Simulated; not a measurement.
# O9BaTa2Bi2, PBE: a self-consistent calculation at fixed positions

Program: an electronic-structure code (development build), plane waves with its own PAW datasets. The cell is strained, with displaced atoms. It was generated, and needn't be a real material.

## Input

Lengths are in Å, energies in eV and positions fractional. Keys for the starting density, mixing and convergence are left out.

```yaml
crystal:
  lattice:
    - [-0.01138, 4.012799, -0.023245]
    - [3.991116, -0.01138, 0.114996]
    - [1.615189, 2.076445, -13.047246]
  atoms:
    - { symbol: O, position: [0.367952, 0.333327, 0.315715] }
    - { symbol: O, position: [0.663405, 0.651971, 0.674803] }
    - { symbol: Ba, position: [0.982232, 0.989817, 0.996802] }
    - { symbol: Ta, position: [0.381461, 0.421047, 0.176829] }
    - { symbol: Ta, position: [0.581901, 0.583403, 0.822081] }
    - { symbol: O, position: [0.501383, 0.498991, 0.000113] }
    - { symbol: O, position: [0.752197, 0.252247, 0.500891] }
    - { symbol: O, position: [0.265518, 0.733794, 0.496049] }
    - { symbol: O, position: [0.929089, 0.437015, 0.155383] }
    - { symbol: O, position: [0.406198, 0.922251, 0.156968] }
    - { symbol: O, position: [0.086742, 0.56561, 0.837588] }
    - { symbol: O, position: [0.578744, 0.074659, 0.841955] }
    - { symbol: Bi, position: [0.189664, 0.188765, 0.596982] }
    - { symbol: Bi, position: [0.772928, 0.789278, 0.399047] }
kpoints:
  mp_grid: { grid: [5, 5, 2], shift: [0.0, 0.5, 0.5] }
magnetization:
  spin_polarized: false
scf:
  occupations: { method: fermi_dirac }
  lower_state_search: "off"
hamiltonian:
  pseudopotentials: { kind: paw }
  xc: pbe
basis:
  ecutwfc: 420
```

## Result

- Free energy: -55723.8525 eV per cell, -3980.2752 eV per atom (its zero depends on the PAW datasets)
- Energy extrapolated to zero smearing: -55723.8523 eV per cell
- Valence electrons: 120
- k-points at the start of the run: 25
- Spin: not polarised

Electrons near each atom are the smooth valence density's integral over a sphere (radii in Å: O 0.95, Ba 1.40, Ta 1.40, Bi 1.40). The spheres may overlap, only waves up to 11 Å⁻¹ are summed, and the values aren't ionic charges.

| Atom | Electrons |
|---|---|
| O 1 | 5.69 |
| O 2 | 5.62 |
| Ba 3 | 7.42 |
| Ta 4 | 11.89 |
| Ta 5 | 11.62 |
| O 6 | 5.64 |
| O 7 | 5.59 |
| O 8 | 5.60 |
| O 9 | 5.77 |
| O 10 | 5.76 |
| O 11 | 5.75 |
| O 12 | 5.76 |
| Bi 13 | 12.46 |
| Bi 14 | 12.49 |

Long-wave Fourier components of the smooth valence density, as its integral over the cell times exp(-iG·r), in electrons:

| h k l | d, Å | Re | Im |
|---|---|---|---|
| 0 0 1 | 13.076 | -1.01 | -0.18 |
| 0 0 2 | 6.538 | 3.24 | -0.08 |
| 0 0 3 | 4.359 | -21.3 | 0.21 |
| 0 1 0 | 3.975 | -14.9 | 0.81 |
| 1 0 1 | 3.973 | -12.5 | -0.54 |
| 1 0 0 | 3.959 | -14.6 | -0.59 |
| 0 1 1 | 3.907 | -11.9 | 0.65 |
| 0 1 -1 | 3.706 | -4.75 | -0.46 |
| 1 0 2 | 3.661 | -5.98 | -1.80 |
| 1 0 -1 | 3.629 | -1.26 | -2.11 |
| 0 1 2 | 3.549 | -2.88 | 0.09 |
| 0 0 4 | 3.269 | -13.3 | -0.86 |
| 0 1 -2 | 3.262 | 25.3 | 0.17 |
| 1 0 3 | 3.201 | 23.7 | 5.14 |

This state isn't known to be the ground state.
